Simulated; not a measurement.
# B4Mo4Co4, r2SCAN +U: a self-consistent calculation at fixed positions

Program: an electronic-structure code (development build), plane waves with its own PAW datasets. The cell matches entry 1511054 of the Crystallography Open Database, at 1.022 times its volume per atom.

## Input

Lengths are in Å, energies in eV and positions fractional. Keys for the starting density, mixing and convergence are left out.

```yaml
crystal:
  lattice:
    - [5.809751, 0.0, 0.0]
    - [0.0, 3.2751, 0.0]
    - [0.0, 0.0, 6.69829]
  atoms:
    - { symbol: B, position: [0.77, 0.25, 0.59] }
    - { symbol: B, position: [0.73, 0.75, 0.09] }
    - { symbol: B, position: [0.27, 0.25, 0.91] }
    - { symbol: B, position: [0.23, 0.75, 0.41] }
    - { symbol: Mo, position: [0.022, 0.25, 0.174] }
    - { symbol: Mo, position: [0.478, 0.75, 0.674] }
    - { symbol: Mo, position: [0.522, 0.25, 0.326] }
    - { symbol: Mo, position: [0.978, 0.75, 0.826] }
    - { symbol: Co, position: [0.148, 0.25, 0.566] }
    - { symbol: Co, position: [0.352, 0.75, 0.066] }
    - { symbol: Co, position: [0.648, 0.25, 0.934] }
    - { symbol: Co, position: [0.852, 0.75, 0.434] }
kpoints:
  mp_grid: { grid: [3, 6, 3], shift: [0.5, 0.0, 0.5] }
magnetization:
  spin_polarized: false
scf:
  occupations: { method: fermi_dirac, width: 0.1051 }
  lower_state_search: "off"
hamiltonian:
  pseudopotentials: { kind: paw }
  xc: r2scan
  hubbard:
    projectors: all-electron-ortho-atomic
    sites: [{ species: Co, l: d, u_eff: 2.39 }]
basis:
  ecutwfc: 500
```

## Result

- Free energy: -41018.2599 eV per cell, -3418.1883 eV per atom (its zero depends on the PAW datasets)
- Energy extrapolated to zero smearing: -41018.1588 eV per cell
- Valence electrons: 136
- k-points at the start of the run: 16
- Spin: not polarised

Electrons near each atom are the smooth valence density's integral over a sphere (radii in Å: B 1.15, Mo 1.40, Co 1.39). The spheres may overlap, only waves up to 11 Å⁻¹ are summed, and the values aren't ionic charges.

| Atom | Electrons |
|---|---|
| B 1 | 3.09 |
| B 2 | 3.09 |
| B 3 | 3.09 |
| B 4 | 3.09 |
| Mo 5 | 12.80 |
| Mo 6 | 12.80 |
| Mo 7 | 12.80 |
| Mo 8 | 12.80 |
| Co 9 | 17.59 |
| Co 10 | 17.59 |
| Co 11 | 17.59 |
| Co 12 | 17.59 |

Eigenvalues of the Hubbard occupation matrices (for one spin):

- Co 9 3d: 0.70 0.76 0.79 0.82 0.86
- Co 10 3d: 0.70 0.76 0.79 0.82 0.86
- Co 11 3d: 0.70 0.76 0.79 0.82 0.86
- Co 12 3d: 0.70 0.76 0.79 0.82 0.86

Long-wave Fourier components of the smooth valence density, as its integral over the cell times exp(-iG·r), in electrons:

| h k l | d, Å | Re | Im |
|---|---|---|---|
| 1 0 1 | 4.389 | -14.1 | 0.00 |
| 1 0 -1 | 4.389 | -14.1 | 0.00 |
| 0 0 2 | 3.349 | 19.3 | 0.00 |
| 0 1 1 | 2.942 | -3.63 | 0.00 |
| 0 1 -1 | 2.942 | 3.63 | 0.00 |
| 2 0 0 | 2.905 | 9.18 | 0.00 |
| 1 0 2 | 2.902 | -28.1 | 0.00 |
| 1 0 -2 | 2.902 | 28.1 | 0.00 |
| 2 0 1 | 2.665 | 11.2 | 0.00 |
| 2 0 -1 | 2.665 | -11.2 | 0.00 |
| 1 1 1 | 2.625 | 29.2 | 0.00 |
| 1 1 -1 | 2.625 | 29.2 | 0.00 |
| 1 -1 1 | 2.625 | -29.2 | 0.00 |
| 1 -1 -1 | 2.625 | -29.2 | 0.00 |

This state isn't known to be the ground state.
